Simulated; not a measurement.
# ThB6, a composed functional: a self-consistent calculation at fixed positions

Program: an electronic-structure code (development build), plane waves with its own PAW datasets. The cell is strained, with displaced atoms. It was generated, and needn't be a real material.

## Input

Lengths are in Å, energies in eV and positions fractional. Keys for the starting density, mixing and convergence are left out.

```yaml
crystal:
  lattice:
    - [3.93381, 0.050451, -0.020132]
    - [0.050451, 4.333007, 0.059116]
    - [-0.020132, 0.059116, 4.075683]
  atoms:
    - { symbol: Th, position: [0.497026, 0.499332, 0.507291] }
    - { symbol: B, position: [0.295957, 0.99906, 0.998346] }
    - { symbol: B, position: [0.00173, 0.291504, 0.003948] }
    - { symbol: B, position: [0.693786, 0.99557, 0.006772] }
    - { symbol: B, position: [0.003093, 0.702296, 0.997693] }
    - { symbol: B, position: [0.999486, 0.004015, 0.303088] }
    - { symbol: B, position: [0.997577, 0.999535, 0.699849] }
kpoints:
  mp_grid: { grid: [3, 3, 3], shift: [0, 0, 0] }
magnetization:
  spin_polarized: false
scf:
  occupations: { method: fermi_dirac, width: 0.0861 }
hamiltonian:
  pseudopotentials: { kind: paw }
  xc:
    exchange: pbe
    correlation: pbe
    exx: { coeff: 0.423, omega: 0.305 }
basis:
  ecutwfc: 420
```

## Result

The hybrid ran on the mesh above. Its free energy and density were then corrected to a 5×4×5 mesh, by adding the change that a PBE run showed between the two meshes.

- Free energy: -14176.9478 eV per cell, -2025.2783 eV per atom (its zero depends on the PAW datasets)
- Valence electrons: 30
- k-points at the start of the run: 14
- Spin: not polarised

Electrons near each atom are the smooth valence density's integral over a sphere (radii in Å: Th 1.40, B 1.15). The spheres may overlap, only waves up to 11 Å⁻¹ are summed, and the values aren't ionic charges.

| Atom | Electrons |
|---|---|
| Th 1 | 8.43 |
| B 2 | 3.90 |
| B 3 | 3.55 |
| B 4 | 3.80 |
| B 5 | 3.50 |
| B 6 | 3.74 |
| B 7 | 3.74 |

Long-wave Fourier components of the smooth valence density, as its integral over the cell times exp(-iG·r), in electrons:

| h k l | d, Å | Re | Im |
|---|---|---|---|
| 0 1 0 | 4.331 | 0.70 | -0.03 |
| 0 0 1 | 4.074 | 0.62 | 0.21 |
| 1 0 0 | 3.933 | 0.66 | -0.18 |
| 0 1 1 | 3.010 | 4.84 | -0.16 |
| 1 1 0 | 2.948 | 4.68 | 0.01 |
| 0 1 -1 | 2.926 | 4.73 | 0.26 |
| 1 -1 0 | 2.876 | 4.45 | 0.12 |
| 1 0 -1 | 2.845 | 4.06 | 0.12 |
| 1 0 1 | 2.815 | 4.07 | -0.17 |
| 1 1 1 | 2.401 | -3.95 | 0.02 |
| 1 -1 -1 | 2.380 | -3.88 | -0.15 |
| 1 1 -1 | 2.376 | -3.74 | -0.21 |
| 1 -1 1 | 2.321 | -3.34 | 0.06 |
| 0 2 0 | 2.165 | 3.28 | -0.02 |

This state isn't known to be the ground state.
